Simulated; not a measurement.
# Ba2Re2O6, r2SCAN0: a self-consistent calculation at fixed positions

Program: an electronic-structure code (development build), plane waves with its own PAW datasets. The cell is a known structure type with other elements put in, then strained and with its atoms displaced. It was generated, and needn't be a real material.

## Input

Lengths are in Å, energies in eV and positions fractional. Keys for the starting density, mixing and convergence are left out.

```yaml
crystal:
  lattice:
    - [2.924098, 2.864929, 4.138986]
    - [3.065059, -3.004685, 4.137835]
    - [2.868951, 2.862509, -4.074748]
  atoms:
    - { symbol: Ba, position: [0.256617, 0.500519, 0.248662] }
    - { symbol: Ba, position: [0.749949, 0.512929, 0.754168] }
    - { symbol: Re, position: [0.031384, 0.972937, 0.998311] }
    - { symbol: Re, position: [0.482632, 0.016864, 0.527518] }
    - { symbol: O, position: [0.278122, 0.056141, 0.792309] }
    - { symbol: O, position: [0.766207, 0.898215, 0.164205] }
    - { symbol: O, position: [0.229939, 0.020612, 0.297071] }
    - { symbol: O, position: [0.266082, 0.490342, 0.663116] }
    - { symbol: O, position: [0.786333, 0.003417, 0.671832] }
    - { symbol: O, position: [0.740827, 0.506867, 0.311537] }
kpoints:
  mp_grid: { grid: [2, 3, 2], shift: [0, 0, 0] }
magnetization:
  spin_polarized: false
scf:
  occupations: { method: fermi_dirac }
hamiltonian:
  pseudopotentials: { kind: paw }
  xc: r2scan0
basis:
  ecutwfc: 500
```

## Result

The hybrid ran on the mesh above. Its free energy and density were then corrected to a 4×4×4 mesh, by adding the change that an r2SCAN run showed between the two meshes.

- Free energy: -37093.6879 eV per cell, -3709.3688 eV per atom (its zero depends on the PAW datasets)
- Valence electrons: 86
- k-points at the start of the run: 8
- Spin: not polarised

Electrons near each atom are the smooth valence density's integral over a sphere (radii in Å: Ba 1.40, Re 1.40, O 0.95). The spheres may overlap, only waves up to 11 Å⁻¹ are summed, and the values aren't ionic charges.

| Atom | Electrons |
|---|---|
| Ba 1 | 7.42 |
| Ba 2 | 7.45 |
| Re 3 | 13.37 |
| Re 4 | 14.15 |
| O 5 | 5.83 |
| O 6 | 5.72 |
| O 7 | 5.76 |
| O 8 | 5.73 |
| O 9 | 5.75 |
| O 10 | 5.67 |

Long-wave Fourier components of the smooth valence density, as its integral over the cell times exp(-iG·r), in electrons:

| h k l | d, Å | Re | Im |
|---|---|---|---|
| 1 1 0 | 4.847 | -4.00 | -0.46 |
| 1 0 0 | 4.775 | 0.37 | -3.24 |
| 0 1 -1 | 4.770 | 0.08 | 1.42 |
| 0 0 1 | 4.768 | -4.33 | 1.71 |
| 0 1 0 | 4.273 | 19.0 | 1.69 |
| 1 1 -1 | 4.106 | 17.6 | 0.51 |
| 1 0 1 | 4.073 | 18.7 | -2.22 |
| 1 2 -1 | 2.978 | 14.9 | -0.84 |
| 1 1 1 | 2.964 | 10.9 | -1.41 |
| 1 0 -1 | 2.944 | 13.6 | 2.47 |
| 1 -1 1 | 2.932 | 13.4 | -5.19 |
| 2 1 0 | 2.910 | 14.9 | 0.76 |
| 0 1 -2 | 2.873 | 12.3 | 4.94 |
| 1 2 0 | 2.575 | -5.54 | 0.56 |

This state isn't known to be the ground state.
